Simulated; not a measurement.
# O10Zr3Re2, r2SCAN: a self-consistent calculation at fixed positions

Program: an electronic-structure code (development build), plane waves with its own PAW datasets. The cell is a known structure type with other elements put in, at an estimated volume. It was generated, and needn't be a real material.

## Input

Lengths are in Å, energies in eV and positions fractional. Keys for the starting density, mixing and convergence are left out.

```yaml
crystal:
  lattice:
    - [3.617092, 3.601069, 0.0]
    - [3.617092, -3.601069, 0.0]
    - [2.798414, 0.0, -5.882844]
  atoms:
    - { symbol: O, position: [0.6754, 0.6754, 0.5267] }
    - { symbol: O, position: [0.3246, 0.3246, 0.4733] }
    - { symbol: O, position: [0.9037, 0.9037, 0.7189] }
    - { symbol: O, position: [0.0963, 0.0963, 0.2811] }
    - { symbol: Zr, position: [0.25651, 0.74349, 0.5] }
    - { symbol: Zr, position: [0.74349, 0.25651, 0.5] }
    - { symbol: O, position: [0.4013, 0.8717, 0.7878] }
    - { symbol: O, position: [0.1283, 0.5987, 0.2122] }
    - { symbol: O, position: [0.5987, 0.1283, 0.2122] }
    - { symbol: O, position: [0.8717, 0.4013, 0.7878] }
    - { symbol: Zr, position: [0.0, 0.0, 0.0] }
    - { symbol: Re, position: [0.63546, 0.63546, 0.82572] }
    - { symbol: Re, position: [0.36454, 0.36454, 0.17428] }
    - { symbol: O, position: [0.6455, 0.6455, 0.0978] }
    - { symbol: O, position: [0.3545, 0.3545, 0.9022] }
kpoints:
  mp_grid: { grid: [4, 4, 3], shift: [0.0, 0.0, 0.0] }
magnetization:
  spin_polarized: false
scf:
  occupations: { method: fermi_dirac }
  lower_state_search: "off"
hamiltonian:
  pseudopotentials: { kind: paw }
  xc: r2scan
basis:
  ecutwfc: 500
```

## Result

- Free energy: -40035.7569 eV per cell, -2669.0505 eV per atom (its zero depends on the PAW datasets)
- Energy extrapolated to zero smearing: -40035.6822 eV per cell
- Valence electrons: 126
- k-points at the start of the run: 17
- Spin: not polarised

Electrons near each atom are the smooth valence density's integral over a sphere (radii in Å: O 0.95, Zr 1.40, Re 1.40). The spheres may overlap, only waves up to 11 Å⁻¹ are summed, and the values aren't ionic charges.

| Atom | Electrons |
|---|---|
| O 1 | 5.92 |
| O 2 | 5.92 |
| O 3 | 6.03 |
| O 4 | 6.03 |
| Zr 5 | 9.90 |
| Zr 6 | 9.90 |
| O 7 | 5.99 |
| O 8 | 5.99 |
| O 9 | 5.99 |
| O 10 | 5.99 |
| Zr 11 | 9.84 |
| Re 12 | 17.17 |
| Re 13 | 17.17 |
| O 14 | 6.03 |
| O 15 | 6.03 |

Long-wave Fourier components of the smooth valence density, as its integral over the cell times exp(-iG·r), in electrons:

| h k l | d, Å | Re | Im |
|---|---|---|---|
| 0 0 1 | 5.883 | 3.14 | 0.00 |
| 0 1 0 | 4.839 | -11.2 | 0.00 |
| 1 0 0 | 4.839 | -11.2 | 0.00 |
| 0 1 1 | 4.506 | -19.2 | 0.00 |
| 1 0 1 | 4.506 | -19.2 | 0.00 |
| 1 -1 0 | 3.601 | 22.4 | 0.00 |
| 1 1 1 | 3.583 | 17.0 | 0.00 |
| 1 1 0 | 3.266 | 9.48 | 0.00 |
| 0 1 -1 | 3.262 | 14.5 | 0.00 |
| 1 0 -1 | 3.262 | 14.5 | 0.00 |
| 1 -1 1 | 3.071 | 17.9 | 0.00 |
| 1 -1 -1 | 3.071 | 17.9 | 0.00 |
| 0 1 2 | 2.967 | 0.53 | 0.00 |
| 1 0 2 | 2.967 | 0.53 | 0.00 |

This state isn't known to be the ground state.
